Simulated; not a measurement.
# Sn8O15N, PBE: a self-consistent calculation at fixed positions

Program: an electronic-structure code (development build), plane waves with its own PAW datasets. The cell is a crystal's, with a point defect. It was generated, and needn't be a real material.

## Input

Lengths are in Å, energies in eV and positions fractional. Keys for the starting density, mixing and convergence are left out.

```yaml
crystal:
  lattice:
    - [4.78329149, 4.78329149, 0.0]
    - [-4.78329149, 4.78329149, 0.0]
    - [0.0, 0.0, 6.31394476]
  atoms:
    - { symbol: Sn, position: [0.0, 0.0, 0.0] }
    - { symbol: Sn, position: [0.0, 0.0, 0.5] }
    - { symbol: Sn, position: [0.5, 0.5, 0.0] }
    - { symbol: Sn, position: [0.5, 0.5, 0.5] }
    - { symbol: Sn, position: [0.5, 0.0, 0.25] }
    - { symbol: Sn, position: [0.5, 0.0, 0.75] }
    - { symbol: Sn, position: [0.0, 0.5, 0.25] }
    - { symbol: Sn, position: [0.0, 0.5, 0.75] }
    - { symbol: O, position: [0.304, 0.0, 0.0] }
    - { symbol: O, position: [0.304, 0.0, 0.5] }
    - { symbol: O, position: [0.804, 0.5, 0.0] }
    - { symbol: O, position: [0.804, 0.5, 0.5] }
    - { symbol: O, position: [0.696, 0.0, 0.0] }
    - { symbol: O, position: [0.696, 0.0, 0.5] }
    - { symbol: O, position: [0.196, 0.5, 0.0] }
    - { symbol: O, position: [0.196, 0.5, 0.5] }
    - { symbol: O, position: [0.5, 0.696, 0.25] }
    - { symbol: O, position: [0.5, 0.696, 0.75] }
    - { symbol: O, position: [0.0, 0.196, 0.25] }
    - { symbol: O, position: [0.0, 0.196, 0.75] }
    - { symbol: O, position: [0.5, 0.304, 0.25] }
    - { symbol: O, position: [0.5, 0.304, 0.75] }
    - { symbol: O, position: [0.0, 0.804, 0.25] }
    - { symbol: "N", position: [0.0, 0.804, 0.75], spin: 1.0 }
kpoints:
  mp_grid: { grid: [3, 3, 3], shift: [0.0, 0.0, 0.5] }
magnetization:
  spin_polarized: true
scf:
  occupations: { method: gaussian, width: 0.0504 }
hamiltonian:
  pseudopotentials: { kind: paw }
  xc: pbe
basis:
  ecutwfc: 420
```

## Result

- Free energy: -57085.7821 eV per cell, -2378.5743 eV per atom (its zero depends on the PAW datasets)
- Energy extrapolated to zero smearing: -57085.7821 eV per cell
- Valence electrons: 207
- k-points at the start of the run: 8
- Spin: collinear

Electrons near each atom are the smooth valence density's integral over a sphere (radii in Å: Sn 1.40, O 0.95, N 1.02). The spheres may overlap, only waves up to 11 Å⁻¹ are summed, and the values aren't ionic charges. The spin moments are the program's own, from other spheres that don't overlap.

| Atom | Electrons | Spin moment, μB |
|---|---|---|
| Sn 1 | 12.79 | 0.00 |
| Sn 2 | 12.79 | 0.00 |
| Sn 3 | 12.73 | 0.00 |
| Sn 4 | 12.73 | 0.00 |
| Sn 5 | 12.73 | 0.00 |
| Sn 6 | 12.73 | 0.00 |
| Sn 7 | 12.72 | 0.00 |
| Sn 8 | 12.79 | 0.00 |
| O 9 | 5.78 | 0.02 |
| O 10 | 5.78 | 0.02 |
| O 11 | 5.78 | 0.01 |
| O 12 | 5.78 | 0.01 |
| O 13 | 5.78 | 0.02 |
| O 14 | 5.78 | 0.02 |
| O 15 | 5.78 | 0.01 |
| O 16 | 5.78 | 0.01 |
| O 17 | 5.78 | 0.00 |
| O 18 | 5.78 | 0.00 |
| O 19 | 5.78 | 0.01 |
| O 20 | 5.78 | 0.01 |
| O 21 | 5.78 | 0.01 |
| O 22 | 5.78 | 0.00 |
| O 23 | 5.78 | -0.01 |
| N 24 | 4.85 | 0.65 |

Long-wave Fourier components of the smooth valence density, as its integral over the cell times exp(-iG·r), in electrons:

| h k l | d, Å | Re | Im |
|---|---|---|---|
| 0 1 0 | 6.765 | -0.36 | -1.00 |
| 1 0 0 | 6.765 | -1.00 | 0.00 |
| 0 0 1 | 6.314 | 0.00 | -1.08 |
| 1 1 0 | 4.783 | -0.34 | -0.99 |
| 1 -1 0 | 4.783 | -0.34 | 0.99 |
| 0 1 1 | 4.616 | 1.08 | -0.37 |
| 0 1 -1 | 4.616 | -1.08 | 0.37 |
| 1 0 1 | 4.616 | 0.00 | -1.07 |
| 1 0 -1 | 4.616 | 0.00 | 1.07 |
| 1 1 1 | 3.813 | 1.04 | -0.38 |
| 1 1 -1 | 3.813 | -1.04 | 0.38 |
| 1 -1 1 | 3.813 | -1.04 | -0.38 |
| 1 -1 -1 | 3.813 | 1.04 | 0.38 |
| 0 2 0 | 3.382 | 79.4 | -0.71 |

This state isn't known to be the ground state.
